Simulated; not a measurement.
# Si2Pt2LaBO4GeLi, r2SCAN: a self-consistent calculation at fixed positions

Program: an electronic-structure code (development build), plane waves with its own PAW datasets. The cell is a stack of two films. It was generated, and needn't be a real material.

## Input

Lengths are in Å, energies in eV and positions fractional. Keys for the starting density, mixing and convergence are left out.

```yaml
crystal:
  lattice:
    - [4.399342, -0.005491, 0.05011]
    - [-0.005491, 4.497978, 0.037509]
    - [0.102127, 0.076445, 9.486322]
  atoms:
    - { symbol: Si, position: [0.348583, 0.931238, 0.456707] }
    - { symbol: Si, position: [0.355457, 0.873281, 0.175495] }
    - { symbol: Pt, position: [0.395787, 0.440122, 0.060148] }
    - { symbol: Pt, position: [0.832944, 0.918863, 0.068383] }
    - { symbol: La, position: [0.855538, 0.413691, 0.325312] }
    - { symbol: B, position: [0.588738, 0.259771, 0.562709] }
    - { symbol: O, position: [0.392148, 0.376221, 0.695947] }
    - { symbol: O, position: [0.918892, 0.503108, 0.923574] }
    - { symbol: O, position: [0.797632, 0.009346, 0.679751] }
    - { symbol: O, position: [0.264648, 0.961437, 0.912667] }
    - { symbol: Ge, position: [0.084698, 0.167223, 0.792298] }
    - { symbol: Li, position: [0.579014, 0.675517, 0.787982] }
kpoints:
  mp_grid: { grid: [4, 4, 2], shift: [0.0, 0.0, 0.0] }
magnetization:
  spin_polarized: false
scf:
  occupations: { method: fermi_dirac, width: 0.0294 }
  lower_state_search: "off"
hamiltonian:
  pseudopotentials: { kind: paw }
  xc: r2scan
basis:
  ecutwfc: 500
```

## Result

- Free energy: -39552.7391 eV per cell, -3296.0616 eV per atom (its zero depends on the PAW datasets)
- Energy extrapolated to zero smearing: -39552.7319 eV per cell
- Valence electrons: 99
- k-points at the start of the run: 20
- Spin: not polarised

Electrons near each atom are the smooth valence density's integral over a sphere (radii in Å: Si 1.40, Pt 1.40, La 1.40, B 1.15, O 0.95, Ge 1.40, Li 1.40). The spheres may overlap, only waves up to 11 Å⁻¹ are summed, and the values aren't ionic charges.

| Atom | Electrons |
|---|---|
| Si 1 | 3.12 |
| Si 2 | 3.71 |
| Pt 3 | 16.93 |
| Pt 4 | 16.98 |
| La 5 | 8.14 |
| B 6 | 2.83 |
| O 7 | 5.77 |
| O 8 | 5.54 |
| O 9 | 5.66 |
| O 10 | 5.77 |
| Ge 11 | 14.26 |
| Li 12 | 3.46 |

Long-wave Fourier components of the smooth valence density, as its integral over the cell times exp(-iG·r), in electrons:

| h k l | d, Å | Re | Im |
|---|---|---|---|
| 0 0 1 | 9.484 | 32.4 | 7.03 |
| 0 0 2 | 4.742 | 3.91 | -9.00 |
| 0 1 0 | 4.497 | 2.90 | -11.6 |
| 1 0 0 | 4.399 | 4.78 | 0.83 |
| 0 1 1 | 4.090 | 10.8 | 13.0 |
| 0 1 -1 | 4.038 | -10.3 | -3.47 |
| 1 0 1 | 4.024 | 11.1 | 1.82 |
| 1 0 -1 | 3.957 | -5.45 | -8.84 |
| 0 1 2 | 3.290 | 0.01 | 7.39 |
| 1 0 2 | 3.261 | -1.14 | 14.7 |
| 0 1 -2 | 3.237 | -6.03 | 12.4 |
| 1 0 -2 | 3.190 | -13.4 | -10.9 |
| 0 0 3 | 3.161 | 9.43 | -22.8 |
| 1 -1 0 | 3.149 | 24.1 | 8.86 |

This state isn't known to be the ground state.
